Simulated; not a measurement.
# S4Cr2Ti2, revPBE with spin-orbit coupling: a self-consistent calculation at fixed positions

Program: an electronic-structure code (development build), plane waves with its own PAW datasets. The cell is a known structure type with other elements put in, at an estimated volume. It was generated, and needn't be a real material.

## Input

Lengths are in Å, energies in eV and positions fractional. Keys for the starting density, mixing and convergence are left out.

```yaml
crystal:
  lattice:
    - [3.13679746, 0.0, 0.0]
    - [-1.56839873, 2.71654787, 0.0]
    - [0.0, 0.0, 16.39174645]
  atoms:
    - { symbol: S, position: [0.0, 0.0, 0.16] }
    - { symbol: S, position: [0.0, 0.0, 0.66] }
    - { symbol: S, position: [0.0, 0.0, 0.34] }
    - { symbol: S, position: [0.0, 0.0, 0.84] }
    - { symbol: Cr, position: [0.3333, 0.6667, 0.25], spin: 3, spin_axis: [0.0, 0.0, 1.0] }
    - { symbol: Cr, position: [0.6666, 0.3333, 0.75], spin: 3, spin_axis: [0.0, 0.0, 1.0] }
    - { symbol: Ti, position: [0.0, 0.0, 0.0], spin: 1, spin_axis: [0.0, 0.0, 1.0] }
    - { symbol: Ti, position: [0.0, 0.0, 0.5], spin: 1, spin_axis: [0.0, 0.0, 1.0] }
kpoints:
  mp_grid: { grid: [7, 7, 2], shift: [0.0, 0.0, 0.0] }
magnetization:
  noncollinear: true
  spin_orbit: true
scf:
  occupations: { method: fermi_dirac, width: 0.0286 }
hamiltonian:
  pseudopotentials: { kind: paw_fr }
  xc: revpbe
basis:
  ecutwfc: 420
```

## Result

- Free energy: -15388.7590 eV per cell, -1923.5949 eV per atom (its zero depends on the PAW datasets)
- Energy extrapolated to zero smearing: -15388.7454 eV per cell
- Valence electrons: 76
- k-points at the start of the run: 56
- Spin: spinor wavefunctions
- Total spin moment of the cell: about (0.0, 0.0, 4.5) μB

Electrons near each atom are the smooth valence density's integral over a sphere (radii in Å: S 1.32, Cr 1.40, Ti 1.40). The spheres may overlap, only waves up to 11 Å⁻¹ are summed, and the values aren't ionic charges. The spin moments are the program's own, under a smooth weight round each atom that overlaps its neighbours', so an atom can show some of a neighbour's spin and they needn't add up to the total.

| Atom | Electrons | Spin moment (x, y, z), μB |
|---|---|---|
| S 1 | 5.47 | 0.00, 0.00, -0.02 |
| S 2 | 5.47 | 0.00, 0.00, -0.02 |
| S 3 | 5.47 | 0.00, 0.00, -0.02 |
| S 4 | 5.47 | 0.00, 0.00, -0.02 |
| Cr 5 | 13.83 | 0.00, 0.00, 0.81 |
| Cr 6 | 13.83 | 0.00, 0.00, 0.81 |
| Ti 7 | 10.60 | 0.00, 0.00, 0.90 |
| Ti 8 | 10.60 | 0.00, 0.00, 0.90 |

Long-wave Fourier components of the smooth valence density, as its integral over the cell times exp(-iG·r), in electrons:

| h k l | d, Å | Re | Im |
|---|---|---|---|
| 0 0 2 | 8.196 | -13.3 | 0.00 |
| 0 0 4 | 4.098 | 30.1 | 0.00 |
| 0 0 6 | 2.732 | 4.58 | 0.00 |
| 0 1 0 | 2.716 | 13.1 | 0.00 |
| 1 0 0 | 2.716 | 13.1 | 0.00 |
| 1 -1 0 | 2.716 | 13.1 | 0.00 |
| 0 1 1 | 2.680 | 15.0 | 0.00 |
| 0 1 -1 | 2.680 | -15.0 | 0.00 |
| 1 0 1 | 2.680 | -15.0 | 0.00 |
| 1 0 -1 | 2.680 | 15.0 | 0.00 |
| 1 -1 1 | 2.680 | 15.0 | 0.00 |
| 1 -1 -1 | 2.680 | -15.0 | 0.00 |
| 0 1 2 | 2.579 | 17.8 | 0.00 |
| 0 1 -2 | 2.579 | 17.8 | 0.00 |

This state isn't known to be the ground state.
